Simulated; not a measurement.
# Cl8B8, r2SCAN: a self-consistent calculation at fixed positions

Program: an electronic-structure code (development build), plane waves with its own PAW datasets. The cell is a slab in vacuum. It was generated, and needn't be a real material.

## Input

Lengths are in Å, energies in eV and positions fractional. Keys for the starting density, mixing and convergence are left out.

```yaml
crystal:
  lattice:
    - [7.94324, 0.0, 0.0]
    - [0.009834, 5.200428, 0.0]
    - [0.0, 0.0, 17.575135]
  atoms:
    - { symbol: Cl, position: [0.299633, 0.21006, 0.147798] }
    - { symbol: Cl, position: [0.523571, 0.716852, 0.255992] }
    - { symbol: Cl, position: [0.739749, 0.212013, 0.149351] }
    - { symbol: Cl, position: [0.494614, 0.704661, 0.0503] }
    - { symbol: Cl, position: [0.246773, 0.317107, 0.373995] }
    - { symbol: Cl, position: [0.988962, 0.800437, 0.03077] }
    - { symbol: Cl, position: [0.79833, 0.2871, 0.371851] }
    - { symbol: Cl, position: [0.022398, 0.793749, 0.271127] }
    - { symbol: B, position: [0.112728, 0.409294, 0.155518] }
    - { symbol: B, position: [0.508461, 0.906212, 0.328469] }
    - { symbol: B, position: [0.905423, 0.396551, 0.151643] }
    - { symbol: B, position: [0.528663, 0.888995, 0.425682] }
    - { symbol: B, position: [0.421766, 0.132773, 0.37597] }
    - { symbol: B, position: [0.999211, 0.619499, 0.104383] }
    - { symbol: B, position: [0.633742, 0.117101, 0.372344] }
    - { symbol: B, position: [0.010274, 0.62384, 0.197719] }
kpoints:
  mp_grid: { grid: [3, 4, 1], shift: [0.0, 0.5, 0.0] }
magnetization:
  spin_polarized: false
scf:
  occupations: { method: fermi_dirac }
  lower_state_search: "off"
hamiltonian:
  pseudopotentials: { kind: paw }
  xc: r2scan
basis:
  ecutwfc: 500
```

## Result

- Free energy: -9920.5691 eV per cell, -620.0356 eV per atom (its zero depends on the PAW datasets)
- Energy extrapolated to zero smearing: -9920.4094 eV per cell
- Valence electrons: 80
- k-points at the start of the run: 6
- Spin: not polarised

Electrons near each atom are the smooth valence density's integral over a sphere (radii in Å: Cl 1.28, B 1.15). The spheres may overlap, only waves up to 11 Å⁻¹ are summed, and the values aren't ionic charges.

| Atom | Electrons |
|---|---|
| Cl 1 | 6.27 |
| Cl 2 | 6.43 |
| Cl 3 | 6.44 |
| Cl 4 | 5.98 |
| Cl 5 | 6.38 |
| Cl 6 | 6.46 |
| Cl 7 | 6.48 |
| Cl 8 | 6.54 |
| B 9 | 3.54 |
| B 10 | 3.84 |
| B 11 | 3.88 |
| B 12 | 2.78 |
| B 13 | 3.61 |
| B 14 | 3.92 |
| B 15 | 3.81 |
| B 16 | 4.12 |

Long-wave Fourier components of the smooth valence density, as the integral over the cell of the density times exp(-iG·r), in electrons:

| h k l | d, Å | Re | Im |
|---|---|---|---|
| 0 0 1 | 17.575 | 9.41 | -55.2 |
| 0 0 2 | 8.788 | -8.73 | -3.21 |
| 1 0 0 | 7.943 | -0.35 | 1.11 |
| 1 0 1 | 7.238 | 8.76 | -0.42 |
| 1 0 -1 | 7.238 | 7.53 | -0.43 |
| 1 0 2 | 5.893 | -2.28 | -8.51 |
| 1 0 -2 | 5.893 | -0.87 | 8.92 |
| 0 0 3 | 5.858 | 6.54 | -16.1 |
| 0 1 0 | 5.200 | -0.59 | 0.37 |
| 0 1 1 | 4.987 | -7.27 | 11.7 |
| 0 1 -1 | 4.987 | -1.71 | 9.58 |
| 1 0 3 | 4.715 | -4.03 | 3.89 |
| 1 0 -3 | 4.715 | -4.88 | -2.77 |
| 0 1 2 | 4.476 | 5.39 | 8.28 |

This state isn't known to be the ground state.
